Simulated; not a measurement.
# SmAl2Si2, PBE: a self-consistent calculation at fixed positions

Program: an electronic-structure code (development build), plane waves with its own PAW datasets. The cell is strained, with displaced atoms. It was generated, and needn't be a real material.

## Input

Lengths are in Å, energies in eV and positions fractional. Keys for the starting density, mixing and convergence are left out.

```yaml
crystal:
  lattice:
    - [4.375359, -0.065306, -0.08712]
    - [-2.244236, 3.600583, 0.16816]
    - [-0.139389, 0.230194, 6.551471]
  atoms:
    - { symbol: Sm, position: [0.004469, 0.004634, 0.99105] }
    - { symbol: Al, position: [0.324542, 0.611748, 0.669863] }
    - { symbol: Al, position: [0.603091, 0.262998, 0.359039] }
    - { symbol: Si, position: [0.347812, 0.693754, 0.260483] }
    - { symbol: Si, position: [0.636582, 0.34934, 0.780258] }
kpoints:
  mp_grid: { grid: [5, 5, 3], shift: [0.0, 0.5, 0.5] }
magnetization:
  spin_polarized: false
scf:
  occupations: { method: fermi_dirac }
  lower_state_search: "off"
hamiltonian:
  pseudopotentials: { kind: paw }
  xc: pbe
basis:
  ecutwfc: 420
```

## Result

- Free energy: -10587.2653 eV per cell, -2117.4531 eV per atom (its zero depends on the PAW datasets)
- Energy extrapolated to zero smearing: -10586.8731 eV per cell
- Valence electrons: 30
- k-points at the start of the run: 38
- Spin: not polarised

Electrons near each atom are the smooth valence density's integral over a sphere (radii in Å: Sm 1.40, Al 1.40, Si 1.40). The spheres may overlap, only waves up to 11 Å⁻¹ are summed, and the values aren't ionic charges.

| Atom | Electrons |
|---|---|
| Sm 1 | 13.86 |
| Al 2 | 2.18 |
| Al 3 | 2.15 |
| Si 4 | 3.48 |
| Si 5 | 3.55 |

Long-wave Fourier components of the smooth valence density, as the integral over the cell of the density times exp(-iG·r), in electrons:

| h k l | d, Å | Re | Im |
|---|---|---|---|
| 0 0 1 | 6.536 | 11.7 | 0.96 |
| 1 -1 0 | 3.774 | 8.28 | -0.15 |
| 1 0 0 | 3.679 | 6.90 | -0.71 |
| 0 1 0 | 3.560 | 7.79 | -0.37 |
| 1 -1 -1 | 3.373 | 8.39 | -1.63 |
| 0 0 2 | 3.268 | 6.13 | 1.90 |
| 0 1 1 | 3.221 | 10.8 | -0.66 |
| 1 0 1 | 3.209 | 8.27 | 0.61 |
| 1 0 -1 | 3.202 | 10.7 | -0.57 |
| 1 -1 1 | 3.172 | 10.7 | 0.90 |
| 0 1 -1 | 3.039 | 7.44 | -0.23 |
| 1 -1 -2 | 2.562 | 7.37 | -0.62 |
| 0 1 2 | 2.495 | 7.82 | 0.49 |
| 1 0 2 | 2.446 | 7.35 | 0.47 |

This state isn't known to be the ground state. Spin polarisation was switched off, and a magnetic state may lie much lower.
